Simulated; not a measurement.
# As2Cd4Br4O6, r2SCAN: a self-consistent calculation at fixed positions

Program: an electronic-structure code (development build), plane waves with its own PAW datasets. The cell is a known structure type with other elements put in, then strained and with its atoms displaced. It was generated, and needn't be a real material.

## Input

Lengths are in Å, energies in eV and positions fractional. Keys for the starting density, mixing and convergence are left out.

```yaml
crystal:
  lattice:
    - [6.348436, -0.038447, -0.024424]
    - [0.78769, 6.410935, 0.055255]
    - [2.842494, 2.649624, 6.673712]
  atoms:
    - { symbol: As, position: [0.233254, 0.228086, 0.767143] }
    - { symbol: As, position: [0.775876, 0.76303, 0.241191] }
    - { symbol: Cd, position: [0.707857, 0.572205, 0.730072] }
    - { symbol: Cd, position: [0.263211, 0.452685, 0.270173] }
    - { symbol: Cd, position: [0.279617, 0.808107, 0.536788] }
    - { symbol: Cd, position: [0.723804, 0.179522, 0.456259] }
    - { symbol: Br, position: [0.144556, 0.070539, 0.238268] }
    - { symbol: Br, position: [0.842363, 0.935144, 0.749469] }
    - { symbol: Br, position: [0.697123, 0.302305, 0.094242] }
    - { symbol: Br, position: [0.316959, 0.69916, 0.913151] }
    - { symbol: O, position: [0.509215, 0.32535, 0.704458] }
    - { symbol: O, position: [0.490251, 0.655676, 0.300047] }
    - { symbol: O, position: [0.335343, 0.174239, 0.53216] }
    - { symbol: O, position: [0.651603, 0.833565, 0.479267] }
    - { symbol: O, position: [0.098013, 0.494715, 0.633203] }
    - { symbol: O, position: [0.913373, 0.481672, 0.34425] }
kpoints:
  mp_grid: { grid: [3, 3, 3], shift: [0.5, 0.0, 0.5] }
magnetization:
  spin_polarized: false
scf:
  occupations: { method: fermi_dirac, width: 0.0121 }
  lower_state_search: "off"
hamiltonian:
  pseudopotentials: { kind: paw }
  xc: r2scan
total_charge: 1
basis:
  ecutwfc: 500
```

## Result

- Free energy: -57391.0715 eV per cell, -3586.9420 eV per atom (its zero depends on the PAW datasets)
- Energy extrapolated to zero smearing: -57391.0681 eV per cell
- Valence electrons: 173
- k-points at the start of the run: 14
- Spin: not polarised

Electrons near each atom are the smooth valence density's integral over a sphere (radii in Å: As 1.40, Cd 1.40, Br 1.40, O 0.95). The spheres may overlap, only waves up to 11 Å⁻¹ are summed, and the values aren't ionic charges.

| Atom | Electrons |
|---|---|
| As 1 | 14.69 |
| As 2 | 14.32 |
| Cd 3 | 18.75 |
| Cd 4 | 18.80 |
| Cd 5 | 18.69 |
| Cd 6 | 18.81 |
| Br 7 | 6.10 |
| Br 8 | 6.13 |
| Br 9 | 6.10 |
| Br 10 | 6.18 |
| O 11 | 5.68 |
| O 12 | 5.62 |
| O 13 | 5.66 |
| O 14 | 5.68 |
| O 15 | 5.60 |
| O 16 | 5.66 |

Long-wave Fourier components of the smooth valence density, as its integral over the cell times exp(-iG·r), in electrons:

| h k l | d, Å | Re | Im |
|---|---|---|---|
| 0 0 1 | 6.660 | -48.7 | -1.08 |
| 0 1 0 | 5.937 | -20.9 | 1.70 |
| 1 0 0 | 5.913 | -14.4 | -0.74 |
| 0 1 1 | 5.613 | -3.13 | 1.26 |
| 1 0 1 | 5.463 | 9.67 | -5.01 |
| 1 1 1 | 4.742 | 14.2 | -2.67 |
| 1 -1 0 | 4.256 | 10.4 | 4.83 |
| 1 1 0 | 4.127 | -4.88 | 0.17 |
| 1 0 -1 | 3.813 | 4.44 | 4.48 |
| 0 1 -1 | 3.777 | -12.7 | -3.08 |
| 1 1 2 | 3.644 | 34.2 | 1.14 |
| 1 -1 -1 | 3.623 | -3.10 | -8.28 |
| 1 -1 1 | 3.552 | 47.8 | 2.43 |
| 0 1 2 | 3.531 | 43.1 | -0.09 |

This state isn't known to be the ground state.
